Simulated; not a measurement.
# FeBr4O4F2, r2SCAN: a self-consistent calculation at fixed positions

Program: an electronic-structure code (development build), plane waves with its own PAW datasets. The cell is a known structure type with other elements put in, then strained and with its atoms displaced. It was generated, and needn't be a real material.

## Input

Lengths are in Å, energies in eV and positions fractional. Keys for the starting density, mixing and convergence are left out.

```yaml
crystal:
  lattice:
    - [6.653171, 0.007335, -0.006838]
    - [-2.980098, 5.966284, 0.007283]
    - [-0.67107, -1.502447, 7.322612]
  atoms:
    - { symbol: Fe, position: [0.009218, 0.491785, 0.011468] }
    - { symbol: Br, position: [0.395229, 0.700877, 0.853872] }
    - { symbol: Br, position: [0.60862, 0.307764, 0.1358] }
    - { symbol: Br, position: [0.23265, 0.732336, 0.351901] }
    - { symbol: Br, position: [0.762414, 0.268267, 0.640863] }
    - { symbol: O, position: [0.947003, 0.721801, 0.959497] }
    - { symbol: O, position: [0.048526, 0.25974, 0.04815] }
    - { symbol: O, position: [0.237407, 0.256354, 0.427462] }
    - { symbol: O, position: [0.742408, 0.736395, 0.548892] }
    - { symbol: F, position: [0.200981, 0.053483, 0.735881] }
    - { symbol: F, position: [0.769939, 0.933127, 0.245044] }
kpoints:
  mp_grid: { grid: [3, 3, 3], shift: [0.0, 0.5, 0.0] }
magnetization:
  spin_polarized: false
scf:
  occupations: { method: cold, width: 0.022 }
  lower_state_search: "off"
hamiltonian:
  pseudopotentials: { kind: paw }
  xc: r2scan
basis:
  ecutwfc: 500
```

## Result

- Free energy: -19520.2050 eV per cell, -1774.5641 eV per atom (its zero depends on the PAW datasets)
- Energy extrapolated to zero smearing: -19520.2050 eV per cell
- Valence electrons: 82
- k-points at the start of the run: 14
- Spin: not polarised

Electrons near each atom are the smooth valence density's integral over a sphere (radii in Å: Fe 1.40, Br 1.40, O 0.95, F 0.96). The spheres may overlap, only waves up to 11 Å⁻¹ are summed, and the values aren't ionic charges.

| Atom | Electrons |
|---|---|
| Fe 1 | 16.03 |
| Br 2 | 5.68 |
| Br 3 | 5.69 |
| Br 4 | 5.68 |
| Br 5 | 5.65 |
| O 6 | 5.29 |
| O 7 | 5.36 |
| O 8 | 5.02 |
| O 9 | 5.02 |
| F 10 | 6.40 |
| F 11 | 6.40 |

Long-wave Fourier components of the smooth valence density, as its integral over the cell times exp(-iG·r), in electrons:

| h k l | d, Å | Re | Im |
|---|---|---|---|
| 0 0 1 | 7.323 | 15.0 | -2.05 |
| 1 0 0 | 5.867 | 20.3 | -0.27 |
| 0 1 0 | 5.849 | -8.57 | -0.20 |
| 1 -1 0 | 5.661 | -7.57 | 1.99 |
| 0 1 -1 | 5.094 | -14.4 | -1.81 |
| 1 0 -1 | 5.018 | 12.8 | 0.54 |
| 1 -1 1 | 4.541 | -10.0 | 1.97 |
| 1 -1 -1 | 4.419 | -24.3 | 0.81 |
| 1 0 1 | 4.237 | 22.0 | -0.76 |
| 0 1 1 | 4.180 | -16.4 | 0.41 |
| 0 0 2 | 3.662 | 12.0 | -2.74 |
| 0 1 -2 | 3.428 | -11.6 | -1.21 |
| 1 1 0 | 3.422 | -14.5 | -1.35 |
| 1 1 -1 | 3.397 | -20.5 | -1.67 |

This state isn't known to be the ground state.
